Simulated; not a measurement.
# Rh4Ge4, PBE: a self-consistent calculation at fixed positions

Program: an electronic-structure code (development build), plane waves with its own PAW datasets. The cell is strained, with displaced atoms. It was generated, and needn't be a real material.

## Input

Lengths are in Å, energies in eV and positions fractional. Keys for the starting density, mixing and convergence are left out.

```yaml
crystal:
  lattice:
    - [6.49027, -0.035436, 0.018916]
    - [-0.031171, 5.718127, 0.036321]
    - [0.009487, 0.02071, 3.219966]
  atoms:
    - { symbol: Rh, position: [0.230702, 0.056707, 0.190765], spin: 1, spin_axis: [0.10527, -0.90357, -0.41531] }
    - { symbol: Rh, position: [0.773576, 0.954644, 0.775494], spin: 1, spin_axis: [-0.44659, 0.89457, 0.01749] }
    - { symbol: Rh, position: [0.691675, 0.529758, 0.736034], spin: 1, spin_axis: [-0.09591, 0.99395, -0.05359] }
    - { symbol: Rh, position: [0.293426, 0.453352, 0.181092], spin: 1, spin_axis: [0.89195, -0.30736, -0.3316] }
    - { symbol: Ge, position: [0.549244, 0.123207, 0.324263] }
    - { symbol: Ge, position: [0.470388, 0.823524, 0.712218] }
    - { symbol: Ge, position: [0.079442, 0.305489, 0.639879] }
    - { symbol: Ge, position: [0.90394, 0.662054, 0.167973] }
kpoints:
  mp_grid: { grid: [3, 3, 6], shift: [0.0, 0.0, 0.0] }
magnetization:
  noncollinear: true
  spin_orbit: false
scf:
  occupations: { method: fermi_dirac }
hamiltonian:
  pseudopotentials: { kind: paw }
  xc: pbe
basis:
  ecutwfc: 420
```

## Result

- Free energy: -42787.4417 eV per cell, -5348.4302 eV per atom (its zero depends on the PAW datasets)
- Energy extrapolated to zero smearing: -42787.3871 eV per cell
- Valence electrons: 124
- k-points at the start of the run: 54
- Spin: spinor wavefunctions, with every site's spin moment under 0.01 μB

Electrons near each atom are the smooth valence density's integral over a sphere (radii in Å: Rh 1.40, Ge 1.40). The spheres may overlap, only waves up to 11 Å⁻¹ are summed, and the values aren't ionic charges.

| Atom | Electrons |
|---|---|
| Rh 1 | 16.94 |
| Rh 2 | 16.97 |
| Rh 3 | 16.85 |
| Rh 4 | 16.73 |
| Ge 5 | 13.98 |
| Ge 6 | 14.08 |
| Ge 7 | 13.73 |
| Ge 8 | 13.74 |

Long-wave Fourier components of the smooth valence density, as its integral over the cell times exp(-iG·r), in electrons:

| h k l | d, Å | Re | Im |
|---|---|---|---|
| 1 0 0 | 6.490 | -8.46 | 2.13 |
| 0 1 0 | 5.718 | 2.97 | -1.20 |
| 1 -1 0 | 4.314 | 11.4 | 4.05 |
| 1 1 0 | 4.267 | -30.3 | -3.38 |
| 2 0 0 | 3.245 | -13.8 | -2.43 |
| 0 0 1 | 3.220 | 1.33 | 1.43 |
| 1 0 1 | 2.891 | -21.5 | -4.64 |
| 1 0 -1 | 2.877 | 30.6 | -0.22 |
| 0 2 0 | 2.859 | 17.7 | -3.55 |
| 2 -1 0 | 2.836 | 23.4 | -4.43 |
| 0 1 1 | 2.821 | -13.7 | 7.74 |
| 2 1 0 | 2.809 | -17.2 | 0.30 |
| 0 1 -1 | 2.790 | 8.46 | 8.65 |
| 1 -2 0 | 2.627 | -15.9 | 3.68 |

This state isn't known to be the ground state.
